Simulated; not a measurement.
# CrCaF6, r2SCAN +U: a self-consistent calculation at fixed positions

Program: an electronic-structure code (development build), plane waves with its own PAW datasets. The cell is a slab in vacuum. It was generated, and needn't be a real material.

## Input

Lengths are in Å, energies in eV and positions fractional. Keys for the starting density, mixing and convergence are left out.

```yaml
crystal:
  lattice:
    - [5.40444, 0.0, 0.0]
    - [2.766514, -4.620613, 0.0]
    - [0.0, 0.0, 20.83053945]
  atoms:
    - { symbol: Cr, position: [0.953916, 0.941231, 0.40805472], spin: 3.0 }
    - { symbol: Ca, position: [0.299411, 0.245975, 0.51685607] }
    - { symbol: F, position: [0.39573, 0.843621, 0.57568405] }
    - { symbol: F, position: [0.926206, 0.569994, 0.59044216] }
    - { symbol: F, position: [0.611372, 0.337213, 0.59194528] }
    - { symbol: F, position: [0.223338, 0.647306, 0.45164] }
    - { symbol: F, position: [0.662318, 0.924681, 0.46399377] }
    - { symbol: F, position: [0.017669, 0.228482, 0.46324125] }
kpoints:
  mp_grid: { grid: [4, 4, 1], shift: [0.0, 0.5, 0.0] }
magnetization:
  spin_polarized: true
scf:
  occupations: { method: fermi_dirac, width: 0.0113 }
hamiltonian:
  pseudopotentials: { kind: paw }
  xc: r2scan
  hubbard:
    projectors: all-electron-ortho-atomic
    sites: [{ species: Cr, l: d, u_eff: 1.69 }]
efield:
  axis: 3
  dipole_correction: true
  amplitude: -0.042
basis:
  ecutwfc: 500
```

## Result

- Free energy: -10060.1933 eV per cell, -1257.5242 eV per atom (its zero depends on the PAW datasets)
- Energy extrapolated to zero smearing: -10060.1933 eV per cell
- Valence electrons: 66
- k-points at the start of the run: 8
- Spin: collinear
- Total spin moment of the cell: about 2.0 μB

Electrons near each atom are the smooth valence density's integral over a sphere (radii in Å: Cr 1.40, Ca 1.40, F 0.96). The spheres may overlap, only waves up to 11 Å⁻¹ are summed, and the values aren't ionic charges. The spin moments are the program's own, from other spheres that don't overlap.

| Atom | Electrons | Spin moment, μB |
|---|---|---|
| Cr 1 | 13.45 | 2.74 |
| Ca 2 | 8.74 | 0.00 |
| F 3 | 6.48 | -0.54 |
| F 4 | 6.40 | -0.69 |
| F 5 | 6.38 | -0.74 |
| F 6 | 6.78 | 0.00 |
| F 7 | 6.73 | 0.00 |
| F 8 | 6.77 | 0.01 |

Eigenvalues of the Hubbard occupation matrices (spin up; spin down):

- Cr 1 3d: 0.19 0.93 0.97 0.98 0.98; 0.03 0.05 0.06 0.07 0.12

Long-wave Fourier components of the smooth valence density, as its integral over the cell times exp(-iG·r), in electrons:

| h k l | d, Å | Re | Im |
|---|---|---|---|
| 0 0 1 | 20.831 | -59.5 | -0.80 |
| 0 0 2 | 10.415 | 42.3 | 1.99 |
| 0 0 3 | 6.944 | -19.9 | -3.88 |
| 0 0 4 | 5.208 | -1.06 | 6.51 |
| 1 1 0 | 4.693 | 0.97 | 6.00 |
| 1 0 0 | 4.637 | 8.54 | -2.32 |
| 0 1 0 | 4.621 | 8.01 | 1.18 |
| 1 1 1 | 4.579 | 6.63 | -10.7 |
| 1 1 -1 | 4.579 | -5.63 | 0.48 |
| 1 0 1 | 4.526 | -7.39 | -5.77 |
| 1 0 -1 | 4.526 | -6.73 | 12.3 |
| 0 1 1 | 4.511 | -4.49 | -9.47 |
| 0 1 -1 | 4.511 | -10.1 | 8.92 |
| 1 1 2 | 4.279 | -14.7 | 12.1 |

This state isn't known to be the ground state.
